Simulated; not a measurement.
# RuTi, PBE: a self-consistent calculation at fixed positions

Program: an electronic-structure code (development build), plane waves with its own PAW datasets. The cell matches entry 1537946 of the Crystallography Open Database, at 0.990 times its volume per atom.

## Input

Lengths are in Å, energies in eV and positions fractional. Keys for the starting density, mixing and convergence are left out.

```yaml
crystal:
  lattice:
    - [3.059776, 0.0, 0.0]
    - [0.0, 3.059776, 0.0]
    - [0.0, 0.0, 3.059776]
  atoms:
    - { symbol: Ru, position: [0.0, 0.0, 0.0], spin: 2, spin_axis: [0.38472, -0.06156, -0.92098] }
    - { symbol: Ti, position: [0.5, 0.5, 0.5], spin: 1, spin_axis: [-0.18713, -0.14234, -0.97197] }
kpoints:
  mp_grid: { grid: [6, 6, 6], shift: [0.0, 0.0, 0.0] }
magnetization:
  noncollinear: true
  spin_orbit: false
scf:
  occupations: { method: methfessel_paxton, width: 0.0575 }
hamiltonian:
  pseudopotentials: { kind: paw }
  xc: pbe
basis:
  ecutwfc: 420
```

## Result

- Free energy: -8379.8143 eV per cell, -4189.9071 eV per atom (its zero depends on the PAW datasets)
- Energy extrapolated to zero smearing: -8379.8142 eV per cell
- Valence electrons: 28
- k-points at the start of the run: 20
- Spin: spinor wavefunctions, with every site's spin moment under 0.01 μB

Electrons near each atom are the smooth valence density's integral over a sphere (radii in Å: Ru 1.40, Ti 1.40). The spheres may overlap, only waves up to 11 Å⁻¹ are summed, and the values aren't ionic charges.

| Atom | Electrons |
|---|---|
| Ru 1 | 15.34 |
| Ti 2 | 11.27 |

Long-wave Fourier components of the smooth valence density, as its integral over the cell times exp(-iG·r), in electrons:

| h k l | d, Å | Re | Im |
|---|---|---|---|
| 0 0 1 | 3.060 | 2.43 | 0.00 |
| 0 1 0 | 3.060 | 2.43 | 0.00 |
| 1 0 0 | 3.060 | 2.43 | 0.00 |
| 0 1 1 | 2.164 | 11.8 | 0.00 |
| 0 1 -1 | 2.164 | 11.8 | 0.00 |
| 1 0 1 | 2.164 | 11.8 | 0.00 |
| 1 0 -1 | 2.164 | 11.8 | 0.00 |
| 1 1 0 | 2.164 | 11.8 | 0.00 |
| 1 -1 0 | 2.164 | 11.8 | 0.00 |
| 1 1 1 | 1.767 | 0.53 | 0.00 |
| 1 1 -1 | 1.767 | 0.53 | 0.00 |
| 1 -1 1 | 1.767 | 0.53 | 0.00 |
| 1 -1 -1 | 1.767 | 0.53 | 0.00 |
| 0 0 2 | 1.530 | 6.32 | 0.00 |

This state isn't known to be the ground state.
